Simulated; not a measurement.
# Pd2SnTm, a composed functional: a self-consistent calculation at fixed positions

Program: an electronic-structure code (development build), plane waves with its own PAW datasets. The cell is strained, with displaced atoms. It was generated, and needn't be a real material.

## Input

Lengths are in Å, energies in eV and positions fractional. Keys for the starting density, mixing and convergence are left out.

```yaml
crystal:
  lattice:
    - [-0.004332, 3.301138, 3.394135]
    - [3.524471, 0.091687, 3.298117]
    - [3.502257, 3.182905, 0.113901]
  atoms:
    - { symbol: Pd, position: [0.253764, 0.262208, 0.231693] }
    - { symbol: Pd, position: [0.752546, 0.744995, 0.763946] }
    - { symbol: Sn, position: [0.005131, 0.989731, 0.000853] }
    - { symbol: Tm, position: [0.493214, 0.510986, 0.495439] }
kpoints:
  mp_grid: { grid: [5, 5, 5], shift: [0.5, 0.5, 0.0] }
magnetization:
  spin_polarized: false
scf:
  occupations: { method: fermi_dirac, width: 0.0751 }
  lower_state_search: standard
hamiltonian:
  pseudopotentials: { kind: paw }
  xc: { exchange: r2scan, correlation: pbesol }
basis:
  ecutwfc: 500
```

## Result

- Free energy: -32971.9715 eV per cell, -8242.9929 eV per atom (its zero depends on the PAW datasets)
- Energy extrapolated to zero smearing: -32971.8538 eV per cell
- Valence electrons: 73
- k-points at the start of the run: 63
- Spin: not polarised

Electrons near each atom are the smooth valence density's integral over a sphere (radii in Å: Pd 1.40, Sn 1.40, Tm 1.40). The spheres may overlap, only waves up to 11 Å⁻¹ are summed, and the values aren't ionic charges.

| Atom | Electrons |
|---|---|
| Pd 1 | 17.39 |
| Pd 2 | 17.39 |
| Sn 3 | 12.36 |
| Tm 4 | 21.04 |

Long-wave Fourier components of the smooth valence density, as its integral over the cell times exp(-iG·r), in electrons:

| h k l | d, Å | Re | Im |
|---|---|---|---|
| 1 0 0 | 3.930 | -8.16 | -1.09 |
| 1 1 1 | 3.922 | -9.28 | 0.26 |
| 0 1 0 | 3.768 | -9.45 | 1.88 |
| 0 0 1 | 3.736 | -5.23 | -0.52 |
| 0 1 1 | 3.515 | 0.23 | 0.09 |
| 1 1 0 | 3.284 | 0.36 | 0.91 |
| 1 0 1 | 3.191 | 0.41 | 0.99 |
| 1 2 1 | 2.406 | 39.0 | -1.29 |
| 1 0 -1 | 2.393 | 38.7 | -0.61 |
| 1 -1 0 | 2.373 | 38.4 | 0.94 |
| 2 1 1 | 2.366 | 38.4 | -0.34 |
| 1 1 2 | 2.353 | 38.0 | 0.27 |
| 0 1 -1 | 2.218 | 35.6 | -1.45 |
| 1 -1 -1 | 2.102 | -5.79 | -1.53 |

This state isn't known to be the ground state.
